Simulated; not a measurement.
# Tb2O4, PBE +U: a self-consistent calculation at fixed positions

Program: an electronic-structure code (development build), plane waves with its own PAW datasets. The cell is a known structure type with other elements put in, at an estimated volume. It was generated, and needn't be a real material.

## Input

Lengths are in Å, energies in eV and positions fractional. Keys for the starting density, mixing and convergence are left out.

```yaml
crystal:
  lattice:
    - [2.53167745, 2.53167745, 0.0]
    - [-2.53167745, 2.53167745, 0.0]
    - [0.0, 0.0, 5.06335491]
  atoms:
    - { symbol: Tb, position: [0.0, 0.0, 0.0], spin: 7.0 }
    - { symbol: Tb, position: [0.5, 0.5, 0.5], spin: 7.0 }
    - { symbol: O, position: [0.5, 0.0, 0.25] }
    - { symbol: O, position: [0.0, 0.5, 0.75] }
    - { symbol: O, position: [0.5, 0.0, 0.75] }
    - { symbol: O, position: [0.0, 0.5, 0.25] }
kpoints:
  mp_grid: { grid: [5, 5, 4], shift: [0.5, 0.5, 0.5] }
magnetization:
  spin_polarized: true
scf:
  occupations: { method: fermi_dirac }
  lower_state_search: full
hamiltonian:
  pseudopotentials: { kind: paw }
  xc: pbe
  hubbard:
    projectors: all-electron-ortho-atomic
    sites: [{ species: Tb, l: f, u_eff: 3.58 }]
basis:
  ecutwfc: 420
```

## Result

- Free energy: -22162.3157 eV per cell, -3693.7193 eV per atom (its zero depends on the PAW datasets)
- Energy extrapolated to zero smearing: -22162.3118 eV per cell
- Valence electrons: 62
- k-points at the start of the run: 50 (the crystal's symmetry wasn't imposed)
- Spin: collinear
- Total spin moment of the cell: about 0.0 μB

Electrons near each atom are the smooth valence density's integral over a sphere (radii in Å: Tb 1.40, O 0.95). The spheres may overlap, only waves up to 11 Å⁻¹ are summed, and the values aren't ionic charges. The spin moments are the program's own, from other spheres that don't overlap.

| Atom | Electrons | Spin moment, μB |
|---|---|---|
| Tb 1 | 17.18 | -6.39 |
| Tb 2 | 17.18 | 6.39 |
| O 3 | 5.81 | 0.00 |
| O 4 | 5.81 | 0.00 |
| O 5 | 5.81 | 0.00 |
| O 6 | 5.81 | 0.00 |

Long-wave Fourier components of the smooth valence density, as its integral over the cell times exp(-iG·r), in electrons:

| h k l | d, Å | Re | Im |
|---|---|---|---|
| 0 1 1 | 2.923 | 22.4 | 0.00 |
| 0 1 -1 | 2.923 | 22.4 | 0.00 |
| 1 0 1 | 2.923 | 22.4 | 0.00 |
| 1 0 -1 | 2.923 | 22.4 | 0.00 |
| 0 0 2 | 2.532 | 3.55 | 0.00 |
| 1 1 0 | 2.532 | 3.56 | 0.00 |
| 1 -1 0 | 2.532 | 3.56 | 0.00 |
| 1 1 2 | 1.790 | 22.9 | 0.00 |
| 1 1 -2 | 1.790 | 22.9 | 0.00 |
| 1 -1 2 | 1.790 | 22.9 | 0.00 |
| 1 -1 -2 | 1.790 | 22.9 | 0.00 |
| 0 2 0 | 1.790 | 22.9 | 0.00 |
| 2 0 0 | 1.790 | 22.9 | 0.00 |
| 0 1 3 | 1.527 | 9.25 | 0.00 |

This state isn't known to be the ground state. An open f shell has many self-consistent states, and a run often ends in a higher one.
